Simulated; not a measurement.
# Mo4CdZn, a composed functional: a self-consistent calculation at fixed positions

Program: an electronic-structure code (development build), plane waves with its own PAW datasets. The cell is a known structure type with other elements put in, at an estimated volume. It was generated, and needn't be a real material.

## Input

Lengths are in Å, energies in eV and positions fractional. Keys for the starting density, mixing and convergence are left out.

```yaml
crystal:
  lattice:
    - [3.903585, 3.806871, 0.0]
    - [3.903585, -3.806871, 0.0]
    - [0.0, 0.0, -3.906364]
  atoms:
    - { symbol: Mo, position: [0.159, 0.159, 0.5] }
    - { symbol: Mo, position: [0.841, 0.841, 0.5] }
    - { symbol: Cd, position: [0.5, 0.5, 0.5] }
    - { symbol: Mo, position: [0.278, 0.722, 0.0] }
    - { symbol: Mo, position: [0.722, 0.278, 0.0] }
    - { symbol: Zn, position: [0.0, 0.0, 0.0] }
kpoints:
  mp_grid: { grid: [2, 2, 3], shift: [0, 0, 0] }
magnetization:
  spin_polarized: false
scf:
  occupations: { method: fermi_dirac }
hamiltonian:
  pseudopotentials: { kind: paw }
  xc:
    exchange: hjs_pbesol
    correlation: pbesol
    exx: { coeff: 0.183, omega: 0.231 }
basis:
  ecutwfc: 420
```

## Result

The hybrid ran on the mesh above. Its free energy and density were then corrected to a 4×4×5 mesh, by adding the change that a PBEsol run showed between the two meshes.

- Free energy: -31117.8878 eV per cell, -5186.3146 eV per atom (its zero depends on the PAW datasets)
- Valence electrons: 88
- k-points at the start of the run: 6
- Spin: not polarised

Electrons near each atom are the smooth valence density's integral over a sphere (radii in Å: Mo 1.40, Cd 1.40, Zn 1.40). The spheres may overlap, only waves up to 11 Å⁻¹ are summed, and the values aren't ionic charges.

| Atom | Electrons |
|---|---|
| Mo 1 | 12.61 |
| Mo 2 | 12.61 |
| Cd 3 | 19.39 |
| Mo 4 | 12.57 |
| Mo 5 | 12.57 |
| Zn 6 | 13.42 |

Long-wave Fourier components of the smooth valence density, as its integral over the cell times exp(-iG·r), in electrons:

| h k l | d, Å | Re | Im |
|---|---|---|---|
| 1 0 0 | 5.451 | 1.58 | 0.00 |
| 0 1 0 | 5.451 | 1.58 | 0.00 |
| 0 0 1 | 3.906 | -5.95 | 0.00 |
| 1 1 0 | 3.904 | 36.5 | 0.00 |
| 1 -1 0 | 3.807 | 26.0 | 0.00 |
| 0 1 1 | 3.175 | 11.0 | 0.00 |
| 0 1 -1 | 3.175 | 11.0 | 0.00 |
| 1 0 1 | 3.175 | 11.0 | 0.00 |
| 1 0 -1 | 3.175 | 11.0 | 0.00 |
| 1 1 1 | 2.761 | 14.8 | 0.00 |
| 1 1 -1 | 2.761 | 14.8 | 0.00 |
| 1 -1 1 | 2.726 | -31.0 | 0.00 |
| 1 -1 -1 | 2.726 | -31.0 | 0.00 |
| 2 0 0 | 2.725 | 2.21 | 0.00 |

This state isn't known to be the ground state.
